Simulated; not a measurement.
# Ni6Te4, r2SCAN: a self-consistent calculation at fixed positions

Program: an electronic-structure code (development build), plane waves with its own PAW datasets. The cell is a crystal's, with a point defect. It was generated, and needn't be a real material.

## Input

Lengths are in Å, energies in eV and positions fractional. Keys for the starting density, mixing and convergence are left out.

```yaml
crystal:
  lattice:
    - [7.298729, -0.005227, -0.073735]
    - [-0.002631, 3.738798, 0.004685]
    - [-0.178779, 0.007603, 6.059727]
  atoms:
    - { symbol: Ni, position: [0.632313, 0.245724, 0.710171] }
    - { symbol: Te, position: [0.389246, 0.7398, 0.321618] }
    - { symbol: Ni, position: [0.632533, 0.292721, 0.284509] }
    - { symbol: Ni, position: [0.377646, 0.733013, 0.698424] }
    - { symbol: Te, position: [0.109922, 0.242478, 0.696467] }
    - { symbol: Te, position: [0.878419, 0.731146, 0.288538] }
    - { symbol: Te, position: [0.876487, 0.267975, 0.001069] }
    - { symbol: Ni, position: [0.122329, 0.730462, 0.011825] }
    - { symbol: Ni, position: [0.384675, 0.241462, 0.02229] }
    - { symbol: Ni, position: [0.619364, 0.751087, 0.982167] }
kpoints:
  mp_grid: { grid: [3, 5, 3], shift: [0.0, 0.5, 0.0] }
magnetization:
  spin_polarized: false
scf:
  occupations: { method: fermi_dirac }
  lower_state_search: "off"
hamiltonian:
  pseudopotentials: { kind: paw }
  xc: r2scan
basis:
  ecutwfc: 500
```

## Result

- Free energy: -63045.3533 eV per cell, -6304.5353 eV per atom (its zero depends on the PAW datasets)
- Energy extrapolated to zero smearing: -63045.2103 eV per cell
- Valence electrons: 172
- k-points at the start of the run: 23
- Spin: not polarised

Electrons near each atom are the smooth valence density's integral over a sphere (radii in Å: Ni 1.38, Te 1.40). The spheres may overlap, only waves up to 11 Å⁻¹ are summed, and the values aren't ionic charges.

| Atom | Electrons |
|---|---|
| Ni 1 | 17.57 |
| Te 2 | 14.33 |
| Ni 3 | 18.12 |
| Ni 4 | 17.87 |
| Te 5 | 14.25 |
| Te 6 | 14.50 |
| Te 7 | 14.72 |
| Ni 8 | 17.96 |
| Ni 9 | 17.81 |
| Ni 10 | 18.01 |

Long-wave Fourier components of the smooth valence density, as the integral over the cell of the density times exp(-iG·r), in electrons:

| h k l | d, Å | Re | Im |
|---|---|---|---|
| 1 0 0 | 7.293 | -27.7 | 3.44 |
| 0 0 1 | 6.058 | 36.6 | 1.26 |
| 1 0 -1 | 4.753 | -11.5 | 2.52 |
| 1 0 1 | 4.572 | 19.9 | -2.39 |
| 0 1 0 | 3.739 | -8.85 | 0.39 |
| 2 0 0 | 3.647 | 5.72 | -7.94 |
| 1 -1 0 | 3.329 | -20.7 | -5.84 |
| 1 1 0 | 3.325 | 22.1 | 1.38 |
| 0 1 1 | 3.185 | 11.7 | 7.53 |
| 2 0 -1 | 3.180 | -14.1 | -5.89 |
| 0 1 -1 | 3.178 | -12.5 | -2.03 |
| 2 0 1 | 3.071 | 18.2 | -5.63 |
| 0 0 2 | 3.029 | -7.46 | -6.13 |
| 1 -1 -1 | 2.943 | 28.3 | -1.12 |

This state isn't known to be the ground state. Spin polarisation was switched off, and a magnetic state may lie much lower.
